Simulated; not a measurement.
# TmF3Cs, PBE +U with spin-orbit coupling: a self-consistent calculation at fixed positions

Program: an electronic-structure code (development build), plane waves with its own PAW datasets. The cell is a known structure type with other elements put in, at an estimated volume, with no exact symmetry. It was generated, and needn't be a real material.

## Input

Lengths are in Å, energies in eV and positions fractional. Keys for the starting density, mixing and convergence are left out.

```yaml
crystal:
  lattice:
    - [4.6558446, 0.0, 0.0]
    - [0.0, 4.6558446, 0.0]
    - [0.0, 0.0, 4.6558446]
  atoms:
    - { symbol: Tm, position: [0.005812968, 0.01052028, 0.979982047] }
    - { symbol: F, position: [0.528854551, 0.019811032, 0.003483117] }
    - { symbol: F, position: [0.001394039, 0.534639444, 0.985577468] }
    - { symbol: F, position: [0.976108506, 0.018711871, 0.506133124] }
    - { symbol: Cs, position: [0.497027484, 0.490224083, 0.487607414] }
kpoints:
  mp_grid: { grid: [4, 4, 4], shift: [0.5, 0.5, 0.5] }
magnetization:
  noncollinear: true
  spin_orbit: true
scf:
  occupations: { method: fermi_dirac, width: 0.0399 }
hamiltonian:
  pseudopotentials: { kind: paw_fr }
  xc: pbe
  hubbard:
    projectors: all-electron-ortho-atomic
    sites: [{ species: Tm, l: f, u_eff: 2.03 }]
basis:
  ecutwfc: 420
```

## Result

- Free energy: -21033.9825 eV per cell, -4206.7965 eV per atom (its zero depends on the PAW datasets)
- Energy extrapolated to zero smearing: -21033.9544 eV per cell
- Valence electrons: 53
- k-points at the start of the run: 32
- Spin: spinor wavefunctions, with every site's spin moment under 0.01 μB

Electrons near each atom are the smooth valence density's integral over a sphere (radii in Å: Tm 1.40, F 0.96, Cs 1.40). The spheres may overlap, only waves up to 11 Å⁻¹ are summed, and the values aren't ionic charges.

| Atom | Electrons |
|---|---|
| Tm 1 | 21.02 |
| F 2 | 6.70 |
| F 3 | 6.70 |
| F 4 | 6.71 |
| Cs 5 | 6.70 |

Eigenvalues of the Hubbard occupation matrices (spin and orbital together):

- Tm 1 4f: 0.43 0.43 1.00 1.00 1.00 1.00 1.00 1.00 1.00 1.00 1.00 1.00 1.00 1.00

Long-wave Fourier components of the smooth valence density, as its integral over the cell times exp(-iG·r), in electrons:

| h k l | d, Å | Re | Im |
|---|---|---|---|
| 0 0 1 | 4.656 | 19.9 | 2.66 |
| 0 1 0 | 4.656 | 20.1 | -1.76 |
| 1 0 0 | 4.656 | 20.1 | 1.29 |
| 0 1 1 | 3.292 | 14.4 | 2.28 |
| 0 1 -1 | 3.292 | 14.4 | -1.62 |
| 1 0 1 | 3.292 | 14.5 | 2.83 |
| 1 0 -1 | 3.292 | 14.4 | -3.66 |
| 1 1 0 | 3.292 | 14.8 | 1.81 |
| 1 -1 0 | 3.292 | 14.4 | 1.01 |
| 1 1 1 | 2.688 | -2.60 | 2.36 |
| 1 1 -1 | 2.688 | -2.86 | -0.70 |
| 1 -1 1 | 2.688 | -2.75 | -0.09 |
| 1 -1 -1 | 2.688 | -2.72 | -3.16 |
| 0 0 2 | 2.328 | 28.4 | 3.84 |

A later search on this cell and these settings reached a lower state, so the state above isn't the ground state. An open f shell has many self-consistent states, and a run often ends in a higher one.
